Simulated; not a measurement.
# Ni4S8, r2SCAN: a self-consistent calculation at fixed positions

Program: an electronic-structure code (development build), plane waves with its own PAW datasets. The cell is a known structure type with other elements put in, at an estimated volume. It was generated, and needn't be a real material.

## Input

Lengths are in Å, energies in eV and positions fractional. Keys for the starting density, mixing and convergence are left out.

```yaml
crystal:
  lattice:
    - [5.549133, 0.0, 0.0]
    - [0.0, 5.549133, 0.0]
    - [0.0, 0.0, 5.549133]
  atoms:
    - { symbol: Ni, position: [0.0, 0.0, 0.0] }
    - { symbol: Ni, position: [0.5, 0.0, 0.5] }
    - { symbol: Ni, position: [0.5, 0.5, 0.0] }
    - { symbol: Ni, position: [0.0, 0.5, 0.5] }
    - { symbol: S, position: [0.38616, 0.38616, 0.38616] }
    - { symbol: S, position: [0.11384, 0.61384, 0.88616] }
    - { symbol: S, position: [0.88616, 0.11384, 0.61384] }
    - { symbol: S, position: [0.61384, 0.88616, 0.11384] }
    - { symbol: S, position: [0.61384, 0.61384, 0.61384] }
    - { symbol: S, position: [0.88616, 0.38616, 0.11384] }
    - { symbol: S, position: [0.11384, 0.88616, 0.38616] }
    - { symbol: S, position: [0.38616, 0.11384, 0.88616] }
kpoints:
  mp_grid: { grid: [3, 3, 3], shift: [0.0, 0.0, 0.0] }
magnetization:
  spin_polarized: false
scf:
  occupations: { method: fermi_dirac }
  lower_state_search: "off"
hamiltonian:
  pseudopotentials: { kind: paw }
  xc: r2scan
basis:
  ecutwfc: 500
```

## Result

- Free energy: -30631.2278 eV per cell, -2552.6023 eV per atom (its zero depends on the PAW datasets)
- Energy extrapolated to zero smearing: -30631.0833 eV per cell
- Valence electrons: 120
- k-points at the start of the run: 4
- Spin: not polarised

Electrons near each atom are the smooth valence density's integral over a sphere (radii in Å: Ni 1.38, S 1.32). The spheres may overlap, only waves up to 11 Å⁻¹ are summed, and the values aren't ionic charges.

| Atom | Electrons |
|---|---|
| Ni 1 | 17.99 |
| Ni 2 | 17.99 |
| Ni 3 | 17.99 |
| Ni 4 | 17.99 |
| S 5 | 5.47 |
| S 6 | 5.47 |
| S 7 | 5.47 |
| S 8 | 5.47 |
| S 9 | 5.47 |
| S 10 | 5.47 |
| S 11 | 5.47 |
| S 12 | 5.47 |

Long-wave Fourier components of the smooth valence density, as its integral over the cell times exp(-iG·r), in electrons:

| h k l | d, Å | Re | Im |
|---|---|---|---|
| 1 1 1 | 3.204 | 46.5 | 0.00 |
| 1 1 -1 | 3.204 | 46.5 | 0.00 |
| 1 -1 1 | 3.204 | 46.5 | 0.00 |
| 1 -1 -1 | 3.204 | 46.5 | 0.00 |
| 0 0 2 | 2.775 | 54.8 | 0.00 |
| 0 2 0 | 2.775 | 54.8 | 0.00 |
| 2 0 0 | 2.775 | 54.8 | 0.00 |
| 0 2 1 | 2.482 | 8.91 | 0.00 |
| 0 2 -1 | 2.482 | -8.91 | 0.00 |
| 1 0 2 | 2.482 | 8.91 | 0.00 |
| 1 0 -2 | 2.482 | -8.91 | 0.00 |
| 2 1 0 | 2.482 | 8.91 | 0.00 |
| 2 -1 0 | 2.482 | -8.91 | 0.00 |
| 1 1 2 | 2.265 | -5.24 | 0.00 |

This state isn't known to be the ground state.
